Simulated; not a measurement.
# S4Sc2Rb2, r2SCAN: a self-consistent calculation at fixed positions

Program: an electronic-structure code (development build), plane waves with its own PAW datasets. The cell is a slab in vacuum. It was generated, and needn't be a real material.

## Input

Lengths are in Å, energies in eV and positions fractional. Keys for the starting density, mixing and convergence are left out.

```yaml
crystal:
  lattice:
    - [3.806026, 0.0, 0.0]
    - [-0.098757, -7.524806, 0.0]
    - [0.0, 0.0, 14.438562]
  atoms:
    - { symbol: S, position: [0.903755, 0.620525, 0.14714] }
    - { symbol: S, position: [0.42168, 0.48196, 0.375401] }
    - { symbol: S, position: [0.396477, 0.214601, 0.179069] }
    - { symbol: S, position: [0.890795, 0.083445, 0.390806] }
    - { symbol: Sc, position: [0.410467, 0.481742, 0.053471] }
    - { symbol: Sc, position: [0.87582, 0.353257, 0.275954] }
    - { symbol: Rb, position: [0.874967, 0.954467, 0.053327] }
    - { symbol: Rb, position: [0.382994, 0.849802, 0.272535] }
kpoints:
  mp_grid: { grid: [5, 3, 1], shift: [0.5, 0.5, 0.0] }
magnetization:
  spin_polarized: false
scf:
  occupations: { method: fermi_dirac }
  lower_state_search: "off"
hamiltonian:
  pseudopotentials: { kind: paw }
  xc: r2scan
basis:
  ecutwfc: 500
```

## Result

- Free energy: -14468.1288 eV per cell, -1808.5161 eV per atom (its zero depends on the PAW datasets)
- Energy extrapolated to zero smearing: -14467.9952 eV per cell
- Valence electrons: 64
- k-points at the start of the run: 8
- Spin: not polarised

Electrons near each atom are the smooth valence density's integral over a sphere (radii in Å: S 1.32, Sc 1.40, Rb 1.40). The spheres may overlap, only waves up to 11 Å⁻¹ are summed, and the values aren't ionic charges.

| Atom | Electrons |
|---|---|
| S 1 | 5.44 |
| S 2 | 5.21 |
| S 3 | 5.40 |
| S 4 | 5.05 |
| Sc 5 | 9.34 |
| Sc 6 | 9.54 |
| Rb 7 | 7.50 |
| Rb 8 | 7.53 |

Long-wave Fourier components of the smooth valence density, as its integral over the cell times exp(-iG·r), in electrons:

| h k l | d, Å | Re | Im |
|---|---|---|---|
| 0 0 1 | 14.439 | 12.2 | -43.1 |
| 0 1 0 | 7.525 | -7.23 | -5.44 |
| 0 0 2 | 7.219 | -6.73 | -4.30 |
| 0 1 1 | 6.673 | -8.53 | 8.49 |
| 0 1 -1 | 6.673 | 1.45 | -1.15 |
| 0 1 2 | 5.210 | 4.05 | 6.13 |
| 0 1 -2 | 5.210 | -3.12 | 1.11 |
| 0 0 3 | 4.813 | 10.9 | -6.99 |
| 0 1 3 | 4.054 | 0.37 | 1.22 |
| 0 1 -3 | 4.054 | -3.01 | -2.48 |
| 1 0 0 | 3.806 | -1.35 | 2.05 |
| 0 2 0 | 3.762 | 10.2 | 9.02 |
| 1 0 1 | 3.680 | -0.41 | -0.34 |
| 1 0 -1 | 3.680 | -3.22 | -0.99 |

This state isn't known to be the ground state.
